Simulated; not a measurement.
# NbS2, a composed functional: a self-consistent calculation at fixed positions

Program: an electronic-structure code (development build), plane waves with its own PAW datasets. The cell matches entry 1540868 of the Crystallography Open Database, at 1.032 times its volume per atom.

## Input

Lengths are in Å, energies in eV and positions fractional. Keys for the starting density, mixing and convergence are left out.

```yaml
crystal:
  lattice:
    - [1.673758, 2.860852, 0.0]
    - [1.673758, -2.860852, 0.0]
    - [1.188722, 0.0, -22.45715]
  atoms:
    - { symbol: Nb, position: [0.9284, 0.0716, 0.0], spin: 1.0 }
    - { symbol: S, position: [0.2895, 0.7617, 0.92891], spin: 0.0 }
    - { symbol: S, position: [0.2383, 0.7105, 0.07109], spin: 0.0 }
kpoints:
  mp_grid: { grid: [6, 6, 1], shift: [0, 0, 0] }
magnetization:
  spin_polarized: true
scf:
  occupations: { method: fermi_dirac, width: 0.0187 }
hamiltonian:
  pseudopotentials: { kind: paw }
  xc: { exchange: pbe, correlation: pbe, exx: { coeff: 0.353 } }
basis:
  ecutwfc: 420
```

## Result

- Free energy: -6364.2938 eV per cell, -2121.4313 eV per atom (its zero depends on the PAW datasets)
- Energy extrapolated to zero smearing: -6364.2938 eV per cell
- Valence electrons: 25
- k-points at the start of the run: 13
- Spin: collinear
- Total spin moment of the cell: about 1.0 μB

Electrons near each atom are the smooth valence density's integral over a sphere (radii in Å: Nb 1.40, S 1.32). The spheres may overlap, only waves up to 11 Å⁻¹ are summed, and the values aren't ionic charges. The spin moments are the program's own, from other spheres that don't overlap.

| Atom | Electrons | Spin moment, μB |
|---|---|---|
| Nb 1 | 11.34 | 0.58 |
| S 2 | 5.43 | -0.01 |
| S 3 | 5.43 | -0.01 |

Long-wave Fourier components of the smooth valence density, as the integral over the cell of the density times exp(-iG·r), in electrons:

| h k l | d, Å | Re | Im |
|---|---|---|---|
| 0 0 1 | 22.457 | 23.5 | 0.00 |
| 0 0 2 | 11.229 | 19.3 | 0.00 |
| 0 0 3 | 7.486 | 13.8 | 0.00 |
| 0 0 4 | 5.614 | 8.37 | 0.00 |
| 0 0 5 | 4.491 | 4.24 | 0.00 |
| 0 0 6 | 3.743 | 1.94 | 0.00 |
| 0 0 7 | 3.208 | 1.34 | 0.00 |
| 1 0 0 | 2.886 | 5.36 | -2.08 |
| 0 1 0 | 2.886 | 5.36 | 2.08 |
| 1 0 1 | 2.880 | 5.36 | -1.93 |
| 0 1 1 | 2.880 | 5.36 | 1.93 |
| 1 -1 0 | 2.861 | -0.84 | 5.82 |
| 1 0 -1 | 2.846 | 5.34 | -1.21 |
| 0 1 -1 | 2.846 | 5.34 | 1.21 |

This state isn't known to be the ground state.
